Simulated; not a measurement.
# O8S2Cd2In5IrYb, a composed functional: a self-consistent calculation at fixed positions

Program: an electronic-structure code (development build), plane waves with its own PAW datasets. The cell is a stack of two films. It was generated, and needn't be a real material.

## Input

Lengths are in Å, energies in eV and positions fractional. Keys for the starting density, mixing and convergence are left out.

```yaml
crystal:
  lattice:
    - [4.77572, -0.128408, -0.040158]
    - [-0.19238, 7.095523, 0.098551]
    - [-0.08802, 0.14418, 10.318504]
  atoms:
    - { symbol: O, position: [0.757632, 0.012835, 0.109091] }
    - { symbol: O, position: [0.471471, 0.523224, 0.33319] }
    - { symbol: S, position: [0.427288, 0.036142, 0.14056] }
    - { symbol: S, position: [0.80484, 0.512288, 0.367121] }
    - { symbol: O, position: [0.430693, 0.000236, 0.276977] }
    - { symbol: O, position: [0.887433, 0.501821, 0.0624] }
    - { symbol: Cd, position: [0.023188, 0.027319, 0.372706] }
    - { symbol: Cd, position: [0.283456, 0.505828, 0.153017] }
    - { symbol: O, position: [0.377754, 0.203051, 0.09572] }
    - { symbol: O, position: [0.36271, 0.824375, 0.083671] }
    - { symbol: O, position: [0.940193, 0.700001, 0.324805] }
    - { symbol: O, position: [0.97808, 0.307299, 0.319146] }
    - { symbol: In, position: [0.207694, 0.529347, 0.600459] }
    - { symbol: Ir, position: [0.700253, 0.992636, 0.845629] }
    - { symbol: In, position: [0.743239, 0.819859, 0.59627] }
    - { symbol: In, position: [0.193275, 0.837564, 0.842847] }
    - { symbol: In, position: [0.709692, 0.234475, 0.597347] }
    - { symbol: In, position: [0.241013, 0.222006, 0.845723] }
    - { symbol: Yb, position: [0.741848, 0.519195, 0.812628] }
kpoints:
  mp_grid: { grid: [4, 3, 2], shift: [0.5, 0.5, 0.5] }
magnetization:
  spin_polarized: false
scf:
  occupations: { method: gaussian, width: 0.0229 }
  lower_state_search: "off"
hamiltonian:
  pseudopotentials: { kind: paw }
  xc:
    exchange: { pbe: { weight: 1.0, kappa: 0.486, mu: 0.1886 } }
    correlation: pbesol
basis:
  ecutwfc: 420
```

## Result

- Free energy: -76274.2493 eV per cell, -4014.4342 eV per atom (its zero depends on the PAW datasets)
- Energy extrapolated to zero smearing: -76274.2477 eV per cell
- Valence electrons: 206
- k-points at the start of the run: 12
- Spin: not polarised

Electrons near each atom are the smooth valence density's integral over a sphere (radii in Å: O 0.95, S 1.32, Cd 1.40, In 1.40, Ir 1.40, Yb 1.40). The spheres may overlap, only waves up to 11 Å⁻¹ are summed, and the values aren't ionic charges.

| Atom | Electrons |
|---|---|
| O 1 | 5.67 |
| O 2 | 5.73 |
| S 3 | 10.23 |
| S 4 | 7.10 |
| O 5 | 5.99 |
| O 6 | 5.41 |
| Cd 7 | 18.69 |
| Cd 8 | 18.76 |
| O 9 | 6.20 |
| O 10 | 5.68 |
| O 11 | 5.82 |
| O 12 | 5.61 |
| In 13 | 11.40 |
| Ir 14 | 15.82 |
| In 15 | 11.46 |
| In 16 | 11.58 |
| In 17 | 11.41 |
| In 18 | 11.48 |
| Yb 19 | 22.03 |

Long-wave Fourier components of the smooth valence density, as its integral over the cell times exp(-iG·r), in electrons:

| h k l | d, Å | Re | Im |
|---|---|---|---|
| 0 0 1 | 10.315 | 9.99 | 4.65 |
| 0 1 0 | 7.086 | -3.74 | -0.03 |
| 0 1 1 | 5.916 | -6.42 | -2.79 |
| 0 1 -1 | 5.768 | 2.72 | 3.26 |
| 0 0 2 | 5.157 | -29.7 | 14.4 |
| 1 0 0 | 4.770 | 6.86 | 7.92 |
| 1 0 -1 | 4.356 | 12.1 | -8.35 |
| 1 0 1 | 4.304 | -50.3 | -20.2 |
| 0 1 2 | 4.225 | 8.97 | 21.4 |
| 0 1 -2 | 4.117 | 8.23 | -23.1 |
| 1 -1 0 | 4.059 | 4.55 | 4.04 |
| 1 1 0 | 3.862 | -1.82 | 7.65 |
| 1 -1 -1 | 3.815 | -27.0 | -0.89 |
| 1 -1 1 | 3.740 | 3.68 | -11.7 |

This state isn't known to be the ground state.
